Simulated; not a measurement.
# ScCo3B2, PBE: a self-consistent calculation at fixed positions

Program: an electronic-structure code (development build), plane waves with its own PAW datasets. The cell is strained, with displaced atoms. It was generated, and needn't be a real material.

## Input

Lengths are in Å, energies in eV and positions fractional. Keys for the starting density, mixing and convergence are left out.

```yaml
crystal:
  lattice:
    - [4.769765, -0.085735, 0.019309]
    - [-2.459131, 4.263453, 0.067993]
    - [0.011758, 0.054595, 2.939454]
  atoms:
    - { symbol: Sc, position: [0.009841, 0.020844, 0.997642] }
    - { symbol: Co, position: [0.507293, 0.003591, 0.509112] }
    - { symbol: Co, position: [0.516418, 0.508137, 0.533456] }
    - { symbol: Co, position: [0.022587, 0.501295, 0.487309] }
    - { symbol: B, position: [0.304251, 0.660206, 0.985203] }
    - { symbol: B, position: [0.682847, 0.350688, 0.002385] }
kpoints:
  mp_grid: { grid: [5, 4, 6], shift: [0.0, 0.0, 0.5] }
magnetization:
  spin_polarized: false
scf:
  occupations: { method: fermi_dirac, width: 0.022 }
  lower_state_search: "off"
hamiltonian:
  pseudopotentials: { kind: paw }
  xc: pbe
basis:
  ecutwfc: 420
```

## Result

- Free energy: -17828.8957 eV per cell, -2971.4826 eV per atom (its zero depends on the PAW datasets)
- Energy extrapolated to zero smearing: -17828.8934 eV per cell
- Valence electrons: 68
- k-points at the start of the run: 60
- Spin: not polarised

Electrons near each atom are the smooth valence density's integral over a sphere (radii in Å: Sc 1.40, Co 1.39, B 1.15). The spheres may overlap, only waves up to 11 Å⁻¹ are summed, and the values aren't ionic charges.

| Atom | Electrons |
|---|---|
| Sc 1 | 9.74 |
| Co 2 | 17.53 |
| Co 3 | 17.56 |
| Co 4 | 17.97 |
| B 5 | 3.44 |
| B 6 | 3.25 |

Long-wave Fourier components of the smooth valence density, as its integral over the cell times exp(-iG·r), in electrons:

| h k l | d, Å | Re | Im |
|---|---|---|---|
| 0 1 0 | 4.216 | -8.76 | -0.45 |
| 1 -1 0 | 4.215 | -8.58 | 1.91 |
| 1 0 0 | 4.088 | -7.93 | -0.47 |
| 0 0 1 | 2.938 | -28.2 | 2.56 |
| 1 -2 0 | 2.460 | -4.38 | -0.10 |
| 0 1 1 | 2.454 | 14.8 | -1.82 |
| 1 -1 -1 | 2.422 | 15.2 | -3.50 |
| 1 0 1 | 2.415 | 15.0 | -4.20 |
| 1 -1 1 | 2.398 | 15.3 | 1.70 |
| 1 1 0 | 2.384 | -4.37 | -0.20 |
| 2 -1 0 | 2.384 | -3.78 | 4.25 |
| 0 1 -1 | 2.369 | 14.8 | -0.26 |
| 1 0 -1 | 2.357 | 15.3 | 3.35 |
| 0 2 0 | 2.108 | 33.5 | -2.73 |

This state isn't known to be the ground state.
